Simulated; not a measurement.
# Os2LuSi2, r2SCANh: a self-consistent calculation at fixed positions

Program: an electronic-structure code (development build), plane waves with its own PAW datasets. The cell is strained, with displaced atoms. It was generated, and needn't be a real material.

## Input

Lengths are in Å, energies in eV and positions fractional. Keys for the starting density, mixing and convergence are left out.

```yaml
crystal:
  lattice:
    - [0.091121, 4.045725, 0.009069]
    - [4.024189, 0.091121, 0.044523]
    - [2.005924, 2.057886, -4.830864]
  atoms:
    - { symbol: Os, position: [0.771454, 0.193969, 0.503997], spin: 2.0 }
    - { symbol: Os, position: [0.22741, 0.731418, 0.507802], spin: 2.0 }
    - { symbol: Lu, position: [0.002016, 0.903093, 0.026896] }
    - { symbol: Si, position: [0.354952, 0.326402, 0.257906] }
    - { symbol: Si, position: [0.624251, 0.659052, 0.697446] }
kpoints:
  mp_grid: { grid: [3, 3, 2], shift: [0, 0, 0] }
magnetization:
  spin_polarized: true
scf:
  occupations: { method: fermi_dirac }
hamiltonian:
  pseudopotentials: { kind: paw }
  xc: r2scanh
basis:
  ecutwfc: 500
```

## Result

The hybrid ran on the mesh above. Its free energy and density were then corrected to a 5×5×4 mesh, by adding the change that an r2SCAN run showed between the two meshes.

- Free energy: -38813.4160 eV per cell, -7762.6832 eV per atom (its zero depends on the PAW datasets)
- Valence electrons: 65
- k-points at the start of the run: 10
- Spin: collinear
- Total spin moment of the cell: about 0.2 μB

Electrons near each atom are the smooth valence density's integral over a sphere (radii in Å: Os 1.40, Lu 1.40, Si 1.40). The spheres may overlap, only waves up to 11 Å⁻¹ are summed, and the values aren't ionic charges. The spin moments are the program's own, from other spheres that don't overlap.

| Atom | Electrons | Spin moment, μB |
|---|---|---|
| Os 1 | 15.65 | 0.05 |
| Os 2 | 15.59 | 0.03 |
| Lu 3 | 22.86 | 0.03 |
| Si 4 | 4.34 | 0.00 |
| Si 5 | 5.07 | 0.00 |

Long-wave Fourier components of the smooth valence density, as its integral over the cell times exp(-iG·r), in electrons:

| h k l | d, Å | Re | Im |
|---|---|---|---|
| 0 0 1 | 4.857 | -5.77 | -2.73 |
| 0 1 0 | 3.743 | 16.5 | 11.6 |
| 1 0 0 | 3.737 | 19.9 | -0.39 |
| 1 0 1 | 3.727 | 13.9 | -3.86 |
| 0 1 1 | 3.687 | 11.8 | 7.11 |
| 1 1 1 | 2.917 | -0.18 | 3.94 |
| 1 -1 0 | 2.788 | -0.89 | -5.71 |
| 0 1 -1 | 2.549 | 10.6 | 10.3 |
| 1 0 -1 | 2.532 | 14.0 | 2.23 |
| 1 0 2 | 2.523 | 17.1 | -5.00 |
| 1 1 0 | 2.521 | 26.7 | 12.0 |
| 0 1 2 | 2.496 | 17.6 | 4.69 |
| 1 1 2 | 2.481 | 29.0 | 6.24 |
| 1 -1 1 | 2.431 | 23.3 | -14.3 |

This state isn't known to be the ground state.
